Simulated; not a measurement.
# Ba2O6Ti2, r2SCAN +U: a self-consistent calculation at fixed positions

Program: an electronic-structure code (development build), plane waves with its own PAW datasets. The cell matches entry 4124842 of the Crystallography Open Database, at 0.963 times its volume per atom.

## Input

Lengths are in Å, energies in eV and positions fractional. Keys for the starting density, mixing and convergence are left out.

```yaml
crystal:
  lattice:
    - [7.96529955, 0.0, 0.0]
    - [0.0, 3.98264977, 0.0]
    - [0.0, 0.0, 3.98264977]
  atoms:
    - { symbol: Ba, position: [0.0, 0.0, 0.0] }
    - { symbol: Ba, position: [0.5, 0.0, 0.0] }
    - { symbol: O, position: [0.25, 0.5, 0.0] }
    - { symbol: O, position: [0.75, 0.5, 0.0] }
    - { symbol: O, position: [0.0, 0.5, 0.5] }
    - { symbol: O, position: [0.5, 0.5, 0.5] }
    - { symbol: O, position: [0.25, 0.0, 0.5] }
    - { symbol: O, position: [0.75, 0.0, 0.5] }
    - { symbol: Ti, position: [0.25, 0.5, 0.5] }
    - { symbol: Ti, position: [0.75, 0.5, 0.5] }
kpoints:
  mp_grid: { grid: [3, 5, 5], shift: [0.0, 0.5, 0.5] }
magnetization:
  spin_polarized: false
scf:
  occupations: { method: fermi_dirac }
hamiltonian:
  pseudopotentials: { kind: paw }
  xc: r2scan
  hubbard:
    projectors: all-electron-ortho-atomic
    sites: [{ species: Ti, l: d, u_eff: 2.47 }]
basis:
  ecutwfc: 500
```

## Result

- Free energy: -20363.3644 eV per cell, -2036.3364 eV per atom (its zero depends on the PAW datasets)
- Energy extrapolated to zero smearing: -20363.3644 eV per cell
- Valence electrons: 80
- k-points at the start of the run: 12
- Spin: not polarised

Electrons near each atom are the smooth valence density's integral over a sphere (radii in Å: Ba 1.40, O 0.95, Ti 1.40). The spheres may overlap, only waves up to 11 Å⁻¹ are summed, and the values aren't ionic charges.

| Atom | Electrons |
|---|---|
| Ba 1 | 7.45 |
| Ba 2 | 7.45 |
| O 3 | 5.77 |
| O 4 | 5.77 |
| O 5 | 5.77 |
| O 6 | 5.77 |
| O 7 | 5.77 |
| O 8 | 5.77 |
| Ti 9 | 11.64 |
| Ti 10 | 11.64 |

Eigenvalues of the Hubbard occupation matrices (for one spin):

- Ti 9 3d: 0.17 0.17 0.17 0.29 0.29
- Ti 10 3d: 0.17 0.17 0.17 0.29 0.29

Long-wave Fourier components of the smooth valence density, as its integral over the cell times exp(-iG·r), in electrons:

| h k l | d, Å | Re | Im |
|---|---|---|---|
| 2 0 0 | 3.983 | -16.9 | 0.00 |
| 0 0 1 | 3.983 | -16.9 | 0.00 |
| 0 1 0 | 3.983 | -16.9 | 0.00 |
| 2 0 1 | 2.816 | 10.8 | 0.00 |
| 2 0 -1 | 2.816 | 10.8 | 0.00 |
| 2 1 0 | 2.816 | 10.8 | 0.00 |
| 2 -1 0 | 2.816 | 10.8 | 0.00 |
| 0 1 1 | 2.816 | 10.8 | 0.00 |
| 0 1 -1 | 2.816 | 10.8 | 0.00 |
| 2 1 1 | 2.299 | 14.2 | 0.00 |
| 2 1 -1 | 2.299 | 14.2 | 0.00 |
| 2 -1 1 | 2.299 | 14.2 | 0.00 |
| 2 -1 -1 | 2.299 | 14.2 | 0.00 |
| 4 0 0 | 1.991 | 29.5 | 0.00 |

This state isn't known to be the ground state.
